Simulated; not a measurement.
# Pt6Dy2P2, a composed functional: a self-consistent calculation at fixed positions

Program: an electronic-structure code (development build), plane waves with its own PAW datasets. The cell is a known structure type with other elements put in, at an estimated volume. It was generated, and needn't be a real material.

## Input

Lengths are in Å, energies in eV and positions fractional. Keys for the starting density, mixing and convergence are left out.

```yaml
crystal:
  lattice:
    - [5.65253761, 0.0, 0.0]
    - [0.0, 5.65253761, 0.0]
    - [0.0, 0.0, 5.33406094]
  atoms:
    - { symbol: Pt, position: [0.0, 0.5, 0.1451] }
    - { symbol: Pt, position: [0.5, 0.0, 0.8549] }
    - { symbol: Pt, position: [0.25, 0.25, 0.5] }
    - { symbol: Pt, position: [0.25, 0.75, 0.5] }
    - { symbol: Pt, position: [0.75, 0.75, 0.5] }
    - { symbol: Pt, position: [0.75, 0.25, 0.5] }
    - { symbol: Dy, position: [0.0, 0.0, 0.0] }
    - { symbol: Dy, position: [0.5, 0.5, 0.0] }
    - { symbol: P, position: [0.0, 0.5, 0.7211] }
    - { symbol: P, position: [0.5, 0.0, 0.2789] }
kpoints:
  mp_grid: { grid: [3, 3, 4], shift: [0.5, 0.5, 0.5] }
magnetization:
  spin_polarized: false
scf:
  occupations: { method: fermi_dirac, width: 0.0126 }
  lower_state_search: "off"
hamiltonian:
  pseudopotentials: { kind: paw }
  xc: { exchange: b88, correlation: pbe }
basis:
  ecutwfc: 420
```

## Result

- Free energy: -98171.4474 eV per cell, -9817.1447 eV per atom (its zero depends on the PAW datasets)
- Energy extrapolated to zero smearing: -98171.4221 eV per cell
- Valence electrons: 158
- k-points at the start of the run: 6
- Spin: not polarised

Electrons near each atom are the smooth valence density's integral over a sphere (radii in Å: Pt 1.40, Dy 1.40, P 1.39). The spheres may overlap, only waves up to 11 Å⁻¹ are summed, and the values aren't ionic charges.

| Atom | Electrons |
|---|---|
| Pt 1 | 17.28 |
| Pt 2 | 17.28 |
| Pt 3 | 17.25 |
| Pt 4 | 17.25 |
| Pt 5 | 17.25 |
| Pt 6 | 17.25 |
| Dy 7 | 17.91 |
| Dy 8 | 17.91 |
| P 9 | 5.58 |
| P 10 | 5.58 |

Long-wave Fourier components of the smooth valence density, as its integral over the cell times exp(-iG·r), in electrons:

| h k l | d, Å | Re | Im |
|---|---|---|---|
| 0 0 1 | 5.334 | -9.65 | 0.00 |
| 1 1 0 | 3.997 | -2.24 | 0.00 |
| 1 -1 0 | 3.997 | -2.24 | 0.00 |
| 0 1 1 | 3.880 | 0.00 | 15.6 |
| 0 1 -1 | 3.880 | 0.00 | -15.6 |
| 1 0 1 | 3.880 | 0.00 | -15.6 |
| 1 0 -1 | 3.880 | 0.00 | 15.6 |
| 1 1 1 | 3.199 | 12.9 | 0.00 |
| 1 1 -1 | 3.199 | 12.9 | 0.00 |
| 1 -1 1 | 3.199 | 12.9 | 0.00 |
| 1 -1 -1 | 3.199 | 12.9 | 0.00 |
| 0 2 0 | 2.826 | 6.75 | 0.00 |
| 2 0 0 | 2.826 | 6.75 | 0.00 |
| 0 0 2 | 2.667 | 54.5 | 0.00 |

A later search on this cell and these settings reached a state 8.0 meV per atom lower, so the state above isn't the ground state.
